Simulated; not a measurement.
# Sb4Au2Nd, PBE: a self-consistent calculation at fixed positions

Program: an electronic-structure code (development build), plane waves with its own PAW datasets. The cell is a crystal's, with a point defect. It was generated, and needn't be a real material.

## Input

Lengths are in Å, energies in eV and positions fractional. Keys for the starting density, mixing and convergence are left out.

```yaml
crystal:
  lattice:
    - [4.384504, -0.082289, -0.129077]
    - [-0.082289, 4.453347, -0.031875]
    - [-0.282089, -0.069661, 9.778394]
  atoms:
    - { symbol: Sb, position: [0.749553, 0.247883, 0.499675] }
    - { symbol: Sb, position: [0.263444, 0.745745, 0.506446] }
    - { symbol: Au, position: [0.75311, 0.271657, 0.998978] }
    - { symbol: Au, position: [0.249038, 0.746917, 0.995597] }
    - { symbol: Nd, position: [0.757158, 0.760406, 0.746584] }
    - { symbol: Sb, position: [0.242966, 0.2355, 0.652367] }
    - { symbol: Sb, position: [0.747665, 0.755294, 0.345822] }
kpoints:
  mp_grid: { grid: [4, 4, 2], shift: [0.5, 0.5, 0.0] }
magnetization:
  spin_polarized: false
scf:
  occupations: { method: fermi_dirac }
  lower_state_search: "off"
hamiltonian:
  pseudopotentials: { kind: paw }
  xc: pbe
basis:
  ecutwfc: 420
```

## Result

- Free energy: -59560.7930 eV per cell, -8508.6847 eV per atom (its zero depends on the PAW datasets)
- Energy extrapolated to zero smearing: -59560.4578 eV per cell
- Valence electrons: 112
- k-points at the start of the run: 16
- Spin: not polarised

Electrons near each atom are the smooth valence density's integral over a sphere (radii in Å: Sb 1.40, Au 1.40, Nd 1.40). The spheres may overlap, only waves up to 11 Å⁻¹ are summed, and the values aren't ionic charges.

| Atom | Electrons |
|---|---|
| Sb 1 | 13.56 |
| Sb 2 | 13.56 |
| Au 3 | 17.63 |
| Au 4 | 17.64 |
| Nd 5 | 11.60 |
| Sb 6 | 13.53 |
| Sb 7 | 13.28 |

Long-wave Fourier components of the smooth valence density, as its integral over the cell times exp(-iG·r), in electrons:

| h k l | d, Å | Re | Im |
|---|---|---|---|
| 0 0 1 | 9.765 | -8.27 | 13.9 |
| 0 0 2 | 4.883 | 36.9 | -0.46 |
| 0 1 0 | 4.451 | -0.44 | 9.61 |
| 1 0 0 | 4.377 | 0.16 | 9.38 |
| 1 0 -1 | 4.084 | -8.65 | -1.10 |
| 0 1 -1 | 4.074 | -11.1 | -1.14 |
| 0 1 1 | 4.026 | 5.30 | 0.99 |
| 1 0 1 | 3.909 | 10.8 | 0.62 |
| 1 0 -2 | 3.358 | 17.0 | -7.04 |
| 0 1 -2 | 3.316 | 14.2 | -6.85 |
| 0 1 2 | 3.263 | -20.0 | -7.87 |
| 0 0 3 | 3.255 | 25.1 | -4.37 |
| 1 -1 0 | 3.181 | -17.4 | 0.02 |
| 1 0 2 | 3.168 | -18.1 | -7.46 |

This state isn't known to be the ground state.
